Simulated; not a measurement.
# O6Ba2SbRb, LDA: a self-consistent calculation at fixed positions

Program: an electronic-structure code (development build), plane waves with its own PAW datasets. The cell is a known structure type with other elements put in, then strained and with its atoms displaced. It was generated, and needn't be a real material.

## Input

Lengths are in Å, energies in eV and positions fractional. Keys for the starting density, mixing and convergence are left out.

```yaml
crystal:
  lattice:
    - [6.041205, 0.072963, 0.002652]
    - [3.067637, 5.341076, -0.039191]
    - [3.027531, 1.759984, 4.943546]
  atoms:
    - { symbol: O, position: [0.243788, 0.283448, 0.724736] }
    - { symbol: O, position: [0.731907, 0.23815, 0.299683] }
    - { symbol: O, position: [0.285352, 0.742588, 0.223032] }
    - { symbol: O, position: [0.769313, 0.705538, 0.278876] }
    - { symbol: O, position: [0.250761, 0.790489, 0.693619] }
    - { symbol: O, position: [0.71344, 0.269657, 0.752293] }
    - { symbol: Ba, position: [0.2561, 0.252055, 0.252701] }
    - { symbol: Ba, position: [0.746971, 0.753853, 0.730155] }
    - { symbol: Sb, position: [0.503124, 0.501856, 0.495545] }
    - { symbol: Rb, position: [0.984434, 0.004371, 0.995578] }
kpoints:
  mp_grid: { grid: [4, 4, 4], shift: [0.5, 0.5, 0.5] }
magnetization:
  spin_polarized: false
scf:
  occupations: { method: cold, width: 0.1625 }
  lower_state_search: "off"
hamiltonian:
  pseudopotentials: { kind: paw }
  xc: lda
basis:
  ecutwfc: 420
```

## Result

- Free energy: -24397.9229 eV per cell, -2439.7923 eV per atom (its zero depends on the PAW datasets)
- Energy extrapolated to zero smearing: -24397.9268 eV per cell
- Valence electrons: 80
- k-points at the start of the run: 32
- Spin: not polarised

Electrons near each atom are the smooth valence density's integral over a sphere (radii in Å: O 0.95, Ba 1.40, Sb 1.40, Rb 1.40). The spheres may overlap, only waves up to 11 Å⁻¹ are summed, and the values aren't ionic charges.

| Atom | Electrons |
|---|---|
| O 1 | 5.55 |
| O 2 | 5.60 |
| O 3 | 5.53 |
| O 4 | 5.58 |
| O 5 | 5.55 |
| O 6 | 5.60 |
| Ba 7 | 7.33 |
| Ba 8 | 7.32 |
| Sb 9 | 13.68 |
| Rb 10 | 7.89 |

Long-wave Fourier components of the smooth valence density, as its integral over the cell times exp(-iG·r), in electrons:

| h k l | d, Å | Re | Im |
|---|---|---|---|
| 0 1 0 | 5.021 | -6.92 | -0.27 |
| 1 1 1 | 4.975 | -5.68 | 0.68 |
| 0 0 1 | 4.955 | -10.6 | -0.17 |
| 1 0 0 | 4.899 | -7.77 | 0.77 |
| 1 1 0 | 4.332 | 16.0 | -0.27 |
| 0 1 1 | 4.283 | 16.3 | 1.15 |
| 1 0 1 | 4.277 | 15.6 | -0.29 |
| 1 2 1 | 3.079 | 11.5 | 1.05 |
| 0 1 -1 | 3.068 | 10.8 | -1.32 |
| 1 1 2 | 3.029 | 11.6 | -0.12 |
| 1 -1 0 | 3.024 | 10.9 | -1.78 |
| 2 1 1 | 3.020 | 11.1 | 1.22 |
| 1 0 -1 | 3.014 | 11.0 | -1.19 |
| 1 2 0 | 2.633 | 2.44 | 0.11 |

This state isn't known to be the ground state.
